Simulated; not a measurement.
# Yb2N2, PBE +U with spin-orbit coupling: a self-consistent calculation at fixed positions

Program: an electronic-structure code (development build), plane waves with its own PAW datasets. The cell is a known structure type with other elements put in, at an estimated volume. It was generated, and needn't be a real material.

## Input

Lengths are in Å, energies in eV and positions fractional. Keys for the starting density, mixing and convergence are left out.

```yaml
crystal:
  lattice:
    - [2.346742, 4.693484, 2.346742]
    - [2.346742, 0.0, 2.346742]
    - [-2.346742, 0.0, 2.346742]
  atoms:
    - { symbol: Yb, position: [0.0, 0.5, 0.5], spin: 1, spin_axis: [-0.70711, 0.0, 0.70711] }
    - { symbol: Yb, position: [0.5, 0.5, 0.0], spin: -1, spin_axis: [-0.70711, 0.0, 0.70711] }
    - { symbol: "N", position: [0.0, 0.0, 0.0] }
    - { symbol: "N", position: [0.5, 0.0, 0.5] }
kpoints:
  mp_grid: { grid: [4, 7, 5], shift: [0.5, 0.0, 0.0] }
magnetization:
  noncollinear: true
  spin_orbit: true
scf:
  occupations: { method: fermi_dirac, width: 0.0357 }
hamiltonian:
  pseudopotentials: { kind: paw_fr }
  xc: pbe
  hubbard:
    projectors: all-electron-ortho-atomic
    sites: [{ species: Yb, l: f, u_eff: 3.44 }]
basis:
  ecutwfc: 420
```

## Result

- Free energy: -28394.1903 eV per cell, -7098.5476 eV per atom (its zero depends on the PAW datasets)
- Energy extrapolated to zero smearing: -28394.1896 eV per cell
- Valence electrons: 58
- k-points at the start of the run: 42
- Spin: spinor wavefunctions
- Total spin moment of the cell: about (0.0, 0.0, 0.0) μB

Electrons near each atom are the smooth valence density's integral over a sphere (radii in Å: Yb 1.40, N 1.02). The spheres may overlap, only waves up to 11 Å⁻¹ are summed, and the values aren't ionic charges. The spin moments are the program's own, under a smooth weight round each atom that overlaps its neighbours', so an atom can show some of a neighbour's spin and they needn't add up to the total.

| Atom | Electrons | Spin moment (x, y, z), μB |
|---|---|---|
| Yb 1 | 22.26 | -0.01, 0.00, 0.01 |
| Yb 2 | 22.26 | 0.01, 0.00, -0.01 |
| N 3 | 4.93 | 0.00, 0.00, 0.00 |
| N 4 | 4.93 | 0.00, 0.00, 0.00 |

Eigenvalues of the Hubbard occupation matrices (spin and orbital together):

- Yb 1 4f: 0.06 1.00 1.00 1.00 1.00 1.00 1.00 1.00 1.00 1.00 1.00 1.00 1.00 1.00
- Yb 2 4f: 0.06 1.00 1.00 1.00 1.00 1.00 1.00 1.00 1.00 1.00 1.00 1.00 1.00 1.00

Long-wave Fourier components of the smooth valence density, as its integral over the cell times exp(-iG·r), in electrons:

| h k l | d, Å | Re | Im |
|---|---|---|---|
| 0 1 0 | 2.710 | -24.1 | 0.00 |
| 1 0 -1 | 2.710 | -24.1 | 0.00 |
| 2 1 0 | 2.710 | -24.1 | 0.00 |
| 1 0 1 | 2.710 | -24.1 | 0.00 |
| 1 1 -1 | 2.347 | 32.8 | 0.00 |
| 1 1 1 | 2.347 | 32.8 | 0.00 |
| 2 0 0 | 2.347 | 32.8 | 0.00 |
| 2 2 0 | 1.659 | 21.1 | 0.00 |
| 0 0 2 | 1.659 | 21.1 | 0.00 |
| 1 -1 -1 | 1.659 | 21.1 | 0.00 |
| 3 1 -1 | 1.659 | 21.1 | 0.00 |
| 1 -1 1 | 1.659 | 21.1 | 0.00 |
| 3 1 1 | 1.659 | 21.1 | 0.00 |
| 3 2 -1 | 1.415 | -12.5 | 0.00 |

This state isn't known to be the ground state.
